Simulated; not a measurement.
# Cu5Rb2Cl7, a composed functional: a self-consistent calculation at fixed positions

Program: an electronic-structure code (development build), plane waves with its own PAW datasets. The cell is a known structure type with other elements put in, at an estimated volume. It was generated, and needn't be a real material.

## Input

Lengths are in Å, energies in eV and positions fractional. Keys for the starting density, mixing and convergence are left out.

```yaml
crystal:
  lattice:
    - [0.0, 5.887616, 0.0]
    - [6.565779, -2.943808, 0.0]
    - [1.314767, 0.0, -9.16579]
  atoms:
    - { symbol: Cu, position: [0.771, 0.0, 0.5] }
    - { symbol: Cu, position: [0.6118, 0.7076, 0.9267] }
    - { symbol: Cu, position: [0.9042, 0.2924, 0.0733] }
    - { symbol: Cu, position: [0.4818, 0.4276, 0.3575] }
    - { symbol: Cu, position: [0.0542, 0.5724, 0.6425] }
    - { symbol: Rb, position: [0.3501, 0.1482, 0.7751] }
    - { symbol: Rb, position: [0.2019, 0.8518, 0.2249] }
    - { symbol: Cl, position: [0.0, 0.0, 0.0] }
    - { symbol: Cl, position: [0.148, 0.292, 0.559] }
    - { symbol: Cl, position: [0.856, 0.708, 0.441] }
    - { symbol: Cl, position: [0.448, 0.844, 0.711] }
    - { symbol: Cl, position: [0.604, 0.156, 0.289] }
    - { symbol: Cl, position: [0.745, 0.444, 0.858] }
    - { symbol: Cl, position: [0.301, 0.556, 0.142] }
kpoints:
  mp_grid: { grid: [4, 3, 2], shift: [0.0, 0.5, 0.5] }
magnetization:
  spin_polarized: false
scf:
  occupations: { method: fermi_dirac }
  lower_state_search: "off"
hamiltonian:
  pseudopotentials: { kind: paw }
  xc: { exchange: rpw86, correlation: lda }
basis:
  ecutwfc: 420
```

## Result

- Free energy: -47921.8737 eV per cell, -3422.9910 eV per atom (its zero depends on the PAW datasets)
- Energy extrapolated to zero smearing: -47921.8733 eV per cell
- Valence electrons: 162
- k-points at the start of the run: 12
- Spin: not polarised

Electrons near each atom are the smooth valence density's integral over a sphere (radii in Å: Cu 1.40, Rb 1.40, Cl 1.28). The spheres may overlap, only waves up to 11 Å⁻¹ are summed, and the values aren't ionic charges.

| Atom | Electrons |
|---|---|
| Cu 1 | 18.18 |
| Cu 2 | 18.17 |
| Cu 3 | 18.17 |
| Cu 4 | 18.18 |
| Cu 5 | 18.18 |
| Rb 6 | 7.67 |
| Rb 7 | 7.67 |
| Cl 8 | 6.31 |
| Cl 9 | 6.30 |
| Cl 10 | 6.30 |
| Cl 11 | 6.30 |
| Cl 12 | 6.30 |
| Cl 13 | 6.30 |
| Cl 14 | 6.30 |

Long-wave Fourier components of the smooth valence density, as its integral over the cell times exp(-iG·r), in electrons:

| h k l | d, Å | Re | Im |
|---|---|---|---|
| 0 0 1 | 9.166 | -6.45 | 0.00 |
| 0 1 0 | 6.499 | -16.4 | 0.00 |
| 0 1 1 | 5.697 | -22.5 | 0.00 |
| 1 0 0 | 5.363 | 1.28 | 20.2 |
| 1 -1 0 | 5.363 | 1.28 | 20.2 |
| 0 1 -1 | 4.979 | 13.5 | 0.00 |
| 1 0 1 | 4.752 | 0.55 | 12.8 |
| 1 -1 -1 | 4.752 | 0.55 | 12.8 |
| 0 0 2 | 4.583 | 19.3 | 0.00 |
| 1 0 -1 | 4.515 | -1.77 | -3.94 |
| 1 -1 1 | 4.515 | -1.77 | -3.94 |
| 0 1 2 | 4.024 | 3.69 | 0.00 |
| 1 0 2 | 3.590 | 0.10 | -13.1 |
| 1 -1 -2 | 3.590 | 0.10 | -13.1 |

This state isn't known to be the ground state.
